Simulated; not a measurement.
# Ti2F10Ca2, PBE: a self-consistent calculation at fixed positions

Program: an electronic-structure code (development build), plane waves with its own PAW datasets. The cell is disordered. It was generated, and needn't be a real material.

## Input

Lengths are in Å, energies in eV and positions fractional. Keys for the starting density, mixing and convergence are left out.

```yaml
crystal:
  lattice:
    - [5.267274, 0.741217, -0.162579]
    - [-1.13184, 5.849115, -0.730168]
    - [0.233898, 0.602223, 6.961605]
  atoms:
    - { symbol: Ti, position: [0.684814, 0.290615, 0.803903] }
    - { symbol: Ti, position: [0.657022, 0.929593, 0.187888] }
    - { symbol: F, position: [0.457577, 0.640258, 0.696646] }
    - { symbol: F, position: [0.451981, 0.581594, 0.353095] }
    - { symbol: F, position: [0.840821, 0.253016, 0.448031] }
    - { symbol: F, position: [0.395418, 0.654245, 0.961177] }
    - { symbol: F, position: [0.031275, 0.686429, 0.263621] }
    - { symbol: F, position: [0.887449, 0.605798, 0.503777] }
    - { symbol: F, position: [0.176157, 0.37099, 0.742546] }
    - { symbol: F, position: [0.090499, 0.661038, 0.805515] }
    - { symbol: F, position: [0.717101, 0.416854, 0.250031] }
    - { symbol: F, position: [0.089493, 0.845475, 0.02644] }
    - { symbol: Ca, position: [0.178332, 0.286011, 0.12188] }
    - { symbol: Ca, position: [0.205242, 0.975028, 0.545987] }
kpoints:
  mp_grid: { grid: [4, 3, 3], shift: [0.5, 0.5, 0.0] }
magnetization:
  spin_polarized: false
scf:
  occupations: { method: fermi_dirac }
  lower_state_search: "off"
hamiltonian:
  pseudopotentials: { kind: paw }
  xc: pbe
basis:
  ecutwfc: 420
```

## Result

- Free energy: -16701.1463 eV per cell, -1192.9390 eV per atom (its zero depends on the PAW datasets)
- Energy extrapolated to zero smearing: -16700.8341 eV per cell
- Valence electrons: 114
- k-points at the start of the run: 18
- Spin: not polarised

Electrons near each atom are the smooth valence density's integral over a sphere (radii in Å: Ti 1.40, F 0.96, Ca 1.40). The spheres may overlap, only waves up to 11 Å⁻¹ are summed, and the values aren't ionic charges.

| Atom | Electrons |
|---|---|
| Ti 1 | 10.15 |
| Ti 2 | 10.16 |
| F 3 | 6.54 |
| F 4 | 6.56 |
| F 5 | 6.59 |
| F 6 | 6.57 |
| F 7 | 6.55 |
| F 8 | 6.52 |
| F 9 | 6.58 |
| F 10 | 6.54 |
| F 11 | 6.56 |
| F 12 | 6.55 |
| Ca 13 | 8.25 |
| Ca 14 | 8.22 |

Long-wave Fourier components of the smooth valence density, as its integral over the cell times exp(-iG·r), in electrons:

| h k l | d, Å | Re | Im |
|---|---|---|---|
| 0 0 1 | 6.984 | 0.64 | -4.19 |
| 0 1 0 | 5.990 | -19.2 | 8.45 |
| 1 0 0 | 5.315 | 5.99 | -3.02 |
| 0 1 -1 | 4.646 | -0.54 | 9.71 |
| 0 1 1 | 4.454 | 7.80 | -4.40 |
| 1 0 1 | 4.256 | 8.70 | -8.96 |
| 1 0 -1 | 4.204 | -15.9 | -6.28 |
| 1 -1 0 | 4.071 | -10.5 | 0.28 |
| 1 1 0 | 3.887 | 15.7 | -0.41 |
| 1 -1 1 | 3.578 | 1.18 | 2.57 |
| 0 0 2 | 3.492 | -12.9 | -0.17 |
| 1 -1 -1 | 3.459 | 1.16 | 12.8 |
| 1 1 -1 | 3.423 | 0.85 | 4.77 |
| 1 1 1 | 3.370 | -0.09 | 21.8 |

This state isn't known to be the ground state.
